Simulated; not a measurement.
# Se8Sr4Ge2, a composed functional: a self-consistent calculation at fixed positions

Program: an electronic-structure code (development build), plane waves with its own PAW datasets. The cell is a slab in vacuum. It was generated, and needn't be a real material.

## Input

Lengths are in Å, energies in eV and positions fractional. Keys for the starting density, mixing and convergence are left out.

```yaml
crystal:
  lattice:
    - [10.46515, 0.0, 0.0]
    - [0.179032, -6.396491, 0.0]
    - [0.0, 0.0, 22.61738637]
  atoms:
    - { symbol: Se, position: [0.437826, 0.018385, 0.50861358] }
    - { symbol: Se, position: [0.5789, 0.435841, 0.38666218] }
    - { symbol: Se, position: [0.070964, 0.059059, 0.49759924] }
    - { symbol: Se, position: [0.939738, 0.454778, 0.3864049] }
    - { symbol: Sr, position: [0.774736, 0.87536, 0.54514236] }
    - { symbol: Sr, position: [0.236573, 0.397129, 0.45011732] }
    - { symbol: Se, position: [0.747267, 0.369772, 0.52710215] }
    - { symbol: Se, position: [0.25522, 0.601738, 0.5676962] }
    - { symbol: Ge, position: [0.76964, 0.338049, 0.43832115] }
    - { symbol: Ge, position: [0.275015, 0.902332, 0.54532907] }
    - { symbol: Se, position: [0.75039, 0.972296, 0.42269201] }
    - { symbol: Se, position: [0.237032, 0.755018, 0.37581708] }
    - { symbol: Sr, position: [0.024154, 0.360079, 0.62098254] }
    - { symbol: Sr, position: [0.522342, 0.390136, 0.62418293] }
kpoints:
  mp_grid: { grid: [2, 3, 1], shift: [0.5, 0.0, 0.0] }
magnetization:
  spin_polarized: false
scf:
  occupations: { method: fermi_dirac }
  lower_state_search: "off"
hamiltonian:
  pseudopotentials: { kind: paw }
  xc: { exchange: rpbe, correlation: lda }
efield:
  axis: 3
  dipole_correction: true
basis:
  ecutwfc: 420
```

## Result

- Free energy: -67161.4043 eV per cell, -4797.2432 eV per atom (its zero depends on the PAW datasets)
- Energy extrapolated to zero smearing: -67161.1545 eV per cell
- Valence electrons: 196
- k-points at the start of the run: 3
- Spin: not polarised

Electrons near each atom are the smooth valence density's integral over a sphere (radii in Å: Se 1.40, Sr 1.40, Ge 1.40). The spheres may overlap, only waves up to 11 Å⁻¹ are summed, and the values aren't ionic charges.

| Atom | Electrons |
|---|---|
| Se 1 | 15.28 |
| Se 2 | 14.83 |
| Se 3 | 14.96 |
| Se 4 | 14.94 |
| Sr 5 | 8.01 |
| Sr 6 | 8.03 |
| Se 7 | 15.45 |
| Se 8 | 15.51 |
| Ge 9 | 13.62 |
| Ge 10 | 13.73 |
| Se 11 | 14.96 |
| Se 12 | 14.75 |
| Sr 13 | 7.93 |
| Sr 14 | 7.90 |

Long-wave Fourier components of the smooth valence density, as its integral over the cell times exp(-iG·r), in electrons:

| h k l | d, Å | Re | Im |
|---|---|---|---|
| 0 0 1 | 22.617 | -170 | -17.8 |
| 0 0 2 | 11.309 | 106 | 25.5 |
| 1 0 0 | 10.461 | 2.68 | 0.57 |
| 1 0 1 | 9.495 | 10.1 | -4.57 |
| 1 0 -1 | 9.495 | -14.4 | 3.08 |
| 1 0 2 | 7.679 | -22.5 | 6.97 |
| 1 0 -2 | 7.679 | 24.0 | -5.64 |
| 0 0 3 | 7.539 | -35.2 | -17.7 |
| 0 1 0 | 6.396 | -14.1 | -15.2 |
| 0 1 1 | 6.155 | 6.58 | 20.4 |
| 0 1 -1 | 6.155 | 2.85 | 8.10 |
| 1 0 3 | 6.116 | 31.4 | -6.04 |
| 1 0 -3 | 6.116 | -29.6 | 7.90 |
| 0 0 4 | 5.654 | -13.1 | -3.23 |

This state isn't known to be the ground state.
